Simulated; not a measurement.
# Sn2Er2Pt4, r2SCAN: a self-consistent calculation at fixed positions

Program: an electronic-structure code (development build), plane waves with its own PAW datasets. The cell is disordered. It was generated, and needn't be a real material.

## Input

Lengths are in Å, energies in eV and positions fractional. Keys for the starting density, mixing and convergence are left out.

```yaml
crystal:
  lattice:
    - [5.520699, -0.041311, -0.156805]
    - [1.330756, 5.587605, 1.789935]
    - [-0.735538, 1.483469, 5.961393]
  atoms:
    - { symbol: Sn, position: [0.333523, 0.425757, 0.781554] }
    - { symbol: Sn, position: [0.584146, 0.435126, 0.178494] }
    - { symbol: Er, position: [0.508361, 0.960011, 0.602366] }
    - { symbol: Er, position: [0.07414, 0.873009, 0.251552] }
    - { symbol: Pt, position: [0.823365, 0.468996, 0.659561] }
    - { symbol: Pt, position: [0.056113, 0.872086, 0.771621] }
    - { symbol: Pt, position: [0.541844, 0.910202, 0.1034] }
    - { symbol: Pt, position: [0.101325, 0.395173, 0.141485] }
kpoints:
  mp_grid: { grid: [4, 4, 4], shift: [0.0, 0.0, 0.5] }
magnetization:
  spin_polarized: false
scf:
  occupations: { method: fermi_dirac }
  lower_state_search: standard
hamiltonian:
  pseudopotentials: { kind: paw }
  xc: r2scan
basis:
  ecutwfc: 500
```

## Result

- Free energy: -86421.8295 eV per cell, -10802.7287 eV per atom (its zero depends on the PAW datasets)
- Energy extrapolated to zero smearing: -86421.4336 eV per cell
- Valence electrons: 144
- k-points at the start of the run: 32
- Spin: not polarised

Electrons near each atom are the smooth valence density's integral over a sphere (radii in Å: Sn 1.40, Er 1.40, Pt 1.40). The spheres may overlap, only waves up to 11 Å⁻¹ are summed, and the values aren't ionic charges.

| Atom | Electrons |
|---|---|
| Sn 1 | 12.52 |
| Sn 2 | 12.39 |
| Er 3 | 20.06 |
| Er 4 | 20.02 |
| Pt 5 | 16.85 |
| Pt 6 | 17.01 |
| Pt 7 | 17.11 |
| Pt 8 | 17.11 |

Long-wave Fourier components of the smooth valence density, as its integral over the cell times exp(-iG·r), in electrons:

| h k l | d, Å | Re | Im |
|---|---|---|---|
| 0 1 1 | 5.247 | -8.15 | -6.45 |
| 0 0 1 | 5.187 | 7.46 | 0.30 |
| 1 0 0 | 5.175 | 1.06 | -8.20 |
| 0 1 0 | 4.991 | 7.04 | 15.0 |
| 1 1 0 | 4.356 | -8.21 | -0.53 |
| 1 0 -1 | 4.343 | 8.47 | -4.55 |
| 1 1 1 | 3.769 | 1.63 | 1.19 |
| 1 -1 -1 | 3.605 | 7.19 | 17.9 |
| 1 0 1 | 3.227 | -0.94 | -13.7 |
| 1 -1 0 | 3.127 | -10.7 | -12.1 |
| 0 1 2 | 3.059 | 4.02 | -6.65 |
| 1 1 -1 | 3.024 | 2.97 | 14.0 |
| 0 2 1 | 2.939 | 2.25 | 22.4 |
| 0 1 -1 | 2.907 | -8.33 | 0.01 |

This state isn't known to be the ground state.
